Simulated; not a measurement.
# CH4, a composed functional: a self-consistent calculation at fixed positions

Program: an electronic-structure code (development build), plane waves with its own PAW datasets. The system is an isolated atom, molecule or cluster in a periodic box.

## Input

Lengths are in Å, energies in eV and positions fractional. Keys for the starting density, mixing and convergence are left out.

```yaml
crystal:
  lattice:
    - [12.506318, 0.0, 0.0]
    - [0.0, 12.469243, 0.0]
    - [0.0, 0.0, 12.479411]
  atoms:
    - { symbol: C, position: [0.515956184, 0.511869096, 0.488100774] }
    - { symbol: H, position: [0.49098735, 0.544183702, 0.562035231] }
    - { symbol: H, position: [0.437022505, 0.504799357, 0.438778427] }
    - { symbol: H, position: [0.562977495, 0.561678091, 0.437964769] }
    - { symbol: H, position: [0.53938221, 0.438321909, 0.484929429] }
kpoints:
  mp_grid: { grid: [1, 1, 1], shift: [0.0, 0.0, 0.0] }
magnetization:
  spin_polarized: false
scf:
  occupations: { method: gaussian, width: 0.0218 }
  lower_state_search: "off"
hamiltonian:
  pseudopotentials: { kind: paw }
  xc: { exchange: r2scan, correlation: pbe }
basis:
  ecutwfc: 500
```

## Result

- Free energy: -316.6549 eV per cell, -63.3310 eV per atom (its zero depends on the PAW datasets)
- Energy extrapolated to zero smearing: -316.6549 eV per cell
- Valence electrons: 8
- k-points at the start of the run: 1
- Spin: not polarised

Electrons near each atom are the smooth valence density's integral over a sphere (radii in Å: C 1.06, H 0.66). The spheres may overlap, only waves up to 11 Å⁻¹ are summed, and the values aren't ionic charges.

| Atom | Electrons |
|---|---|
| C 1 | 4.76 |
| H 2 | 0.92 |
| H 3 | 0.80 |
| H 4 | 0.92 |
| H 5 | 1.06 |

Long-wave Fourier components of the smooth valence density, as its integral over the cell times exp(-iG·r), in electrons:

| h k l | d, Å | Re | Im |
|---|---|---|---|
| 1 0 0 | 12.506 | -7.58 | 0.57 |
| 0 0 1 | 12.479 | -7.56 | -0.74 |
| 0 1 0 | 12.469 | -7.60 | 0.59 |
| 1 0 1 | 8.834 | 7.23 | 0.11 |
| 1 0 -1 | 8.834 | 7.11 | -1.23 |
| 1 1 0 | 8.830 | 7.15 | -1.07 |
| 1 -1 0 | 8.830 | 7.26 | 0.03 |
| 0 1 1 | 8.821 | 7.23 | 0.17 |
| 0 1 -1 | 8.821 | 7.15 | -1.23 |
| 1 1 1 | 7.208 | -6.85 | 0.41 |
| 1 1 -1 | 7.208 | -6.69 | 1.60 |
| 1 -1 1 | 7.208 | -6.88 | -0.67 |
| 1 -1 -1 | 7.208 | -6.85 | 0.69 |
| 2 0 0 | 6.253 | 6.46 | -1.04 |

This state isn't known to be the ground state.
